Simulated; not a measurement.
# Ru4Th2, PBE0: a self-consistent calculation at fixed positions

Program: an electronic-structure code (development build), plane waves with its own PAW datasets. The cell is a known structure type with other elements put in, then strained and with its atoms displaced. It was generated, and needn't be a real material.

## Input

Lengths are in Å, energies in eV and positions fractional. Keys for the starting density, mixing and convergence are left out.

```yaml
crystal:
  lattice:
    - [0.001646, 3.883884, 3.841023]
    - [3.848343, 0.022667, 3.820002]
    - [3.929647, 3.944168, -0.058637]
  atoms:
    - { symbol: Ru, position: [0.622549, 0.623611, 0.635031] }
    - { symbol: Ru, position: [0.122447, 0.630474, 0.625029] }
    - { symbol: Ru, position: [0.63109, 0.612076, 0.123227] }
    - { symbol: Ru, position: [0.622901, 0.132384, 0.612441] }
    - { symbol: Th, position: [0.995107, 0.018558, 0.996944] }
    - { symbol: Th, position: [0.249959, 0.238877, 0.253744] }
kpoints:
  mp_grid: { grid: [3, 3, 2], shift: [0, 0, 0] }
magnetization:
  spin_polarized: false
scf:
  occupations: { method: gaussian, width: 0.0318 }
hamiltonian:
  pseudopotentials: { kind: paw }
  xc: pbe0
basis:
  ecutwfc: 420
```

## Result

The hybrid ran on the mesh above. Its free energy and density were then corrected to a 4×4×4 mesh, by adding the change that a PBE run showed between the two meshes.

- Free energy: -49985.4828 eV per cell, -8330.9138 eV per atom (its zero depends on the PAW datasets)
- Valence electrons: 88
- k-points at the start of the run: 10
- Spin: not polarised

Electrons near each atom are the smooth valence density's integral over a sphere (radii in Å: Ru 1.40, Th 1.40). The spheres may overlap, only waves up to 11 Å⁻¹ are summed, and the values aren't ionic charges.

| Atom | Electrons |
|---|---|
| Ru 1 | 15.19 |
| Ru 2 | 15.19 |
| Ru 3 | 15.21 |
| Ru 4 | 15.20 |
| Th 5 | 8.58 |
| Th 6 | 8.57 |

Long-wave Fourier components of the smooth valence density, as its integral over the cell times exp(-iG·r), in electrons:

| h k l | d, Å | Re | Im |
|---|---|---|---|
| 0 0 1 | 4.561 | -11.1 | 11.0 |
| 1 1 1 | 4.470 | -10.2 | -12.5 |
| 1 0 0 | 4.468 | -10.7 | 11.4 |
| 0 1 0 | 4.436 | -11.4 | 9.25 |
| 1 0 1 | 3.902 | 0.66 | 0.52 |
| 0 1 1 | 3.887 | -2.55 | -0.87 |
| 1 1 0 | 3.859 | 1.39 | -0.93 |
| 1 1 2 | 2.783 | 6.17 | 1.21 |
| 1 0 -1 | 2.767 | 6.07 | 0.53 |
| 0 1 -1 | 2.757 | 6.08 | 0.69 |
| 2 1 1 | 2.731 | 5.88 | 0.93 |
| 1 -1 0 | 2.725 | 5.82 | -1.74 |
| 1 2 1 | 2.711 | 5.64 | 0.80 |
| 1 0 2 | 2.374 | 12.4 | 12.8 |

This state isn't known to be the ground state.
